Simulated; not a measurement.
# SnS4Cu2Hg, PBEsol: a self-consistent calculation at fixed positions

Program: an electronic-structure code (development build), plane waves with its own PAW datasets. The cell is a known structure type with other elements put in, at an estimated volume. It was generated, and needn't be a real material.

## Input

Lengths are in Å, energies in eV and positions fractional. Keys for the starting density, mixing and convergence are left out.

```yaml
crystal:
  lattice:
    - [0.0, 5.62501719, 0.0]
    - [5.62501719, 0.0, 0.0]
    - [2.8125091, 2.8125091, -5.50935755]
  atoms:
    - { symbol: Sn, position: [0.5, 0.5, 0.0] }
    - { symbol: S, position: [0.3973, 0.3973, 0.7236] }
    - { symbol: S, position: [0.6027, 0.1209, 0.2764] }
    - { symbol: S, position: [0.8791, 0.8791, 0.7236] }
    - { symbol: S, position: [0.1209, 0.6027, 0.2764] }
    - { symbol: Cu, position: [0.75, 0.25, 0.5] }
    - { symbol: Cu, position: [0.25, 0.75, 0.5] }
    - { symbol: Hg, position: [0.0, 0.0, 0.0] }
kpoints:
  mp_grid: { grid: [4, 4, 3], shift: [0.5, 0.5, 0.5] }
magnetization:
  spin_polarized: false
scf:
  occupations: { method: gaussian, width: 0.023 }
  lower_state_search: "off"
hamiltonian:
  pseudopotentials: { kind: paw }
  xc: pbesol
basis:
  ecutwfc: 420
```

## Result

- Free energy: -36337.4130 eV per cell, -4542.1766 eV per atom (its zero depends on the PAW datasets)
- Energy extrapolated to zero smearing: -36337.4130 eV per cell
- Valence electrons: 96
- k-points at the start of the run: 16
- Spin: not polarised

Electrons near each atom are the smooth valence density's integral over a sphere (radii in Å: Sn 1.40, S 1.32, Cu 1.40, Hg 1.40). The spheres may overlap, only waves up to 11 Å⁻¹ are summed, and the values aren't ionic charges.

| Atom | Electrons |
|---|---|
| Sn 1 | 12.31 |
| S 2 | 5.36 |
| S 3 | 5.36 |
| S 4 | 5.36 |
| S 5 | 5.36 |
| Cu 6 | 18.62 |
| Cu 7 | 18.62 |
| Hg 8 | 18.58 |

Long-wave Fourier components of the smooth valence density, as its integral over the cell times exp(-iG·r), in electrons:

| h k l | d, Å | Re | Im |
|---|---|---|---|
| 0 0 1 | 5.509 | -9.29 | 0.00 |
| 0 1 0 | 5.010 | 4.90 | 0.00 |
| 0 1 1 | 5.010 | 4.90 | 0.00 |
| 1 0 0 | 5.010 | 4.90 | 0.00 |
| 1 0 1 | 5.010 | 4.90 | 0.00 |
| 1 -1 0 | 3.978 | -7.44 | 0.00 |
| 1 1 1 | 3.978 | -7.44 | 0.00 |
| 1 1 2 | 3.225 | 51.8 | -11.5 |
| 1 -1 1 | 3.225 | 51.8 | 11.5 |
| 1 -1 -1 | 3.225 | 51.8 | -11.5 |
| 1 1 0 | 3.225 | 51.8 | 11.5 |
| 0 1 2 | 3.075 | 5.07 | 0.00 |
| 0 1 -1 | 3.075 | 5.07 | 0.00 |
| 1 0 2 | 3.075 | 5.07 | 0.00 |

This state isn't known to be the ground state.
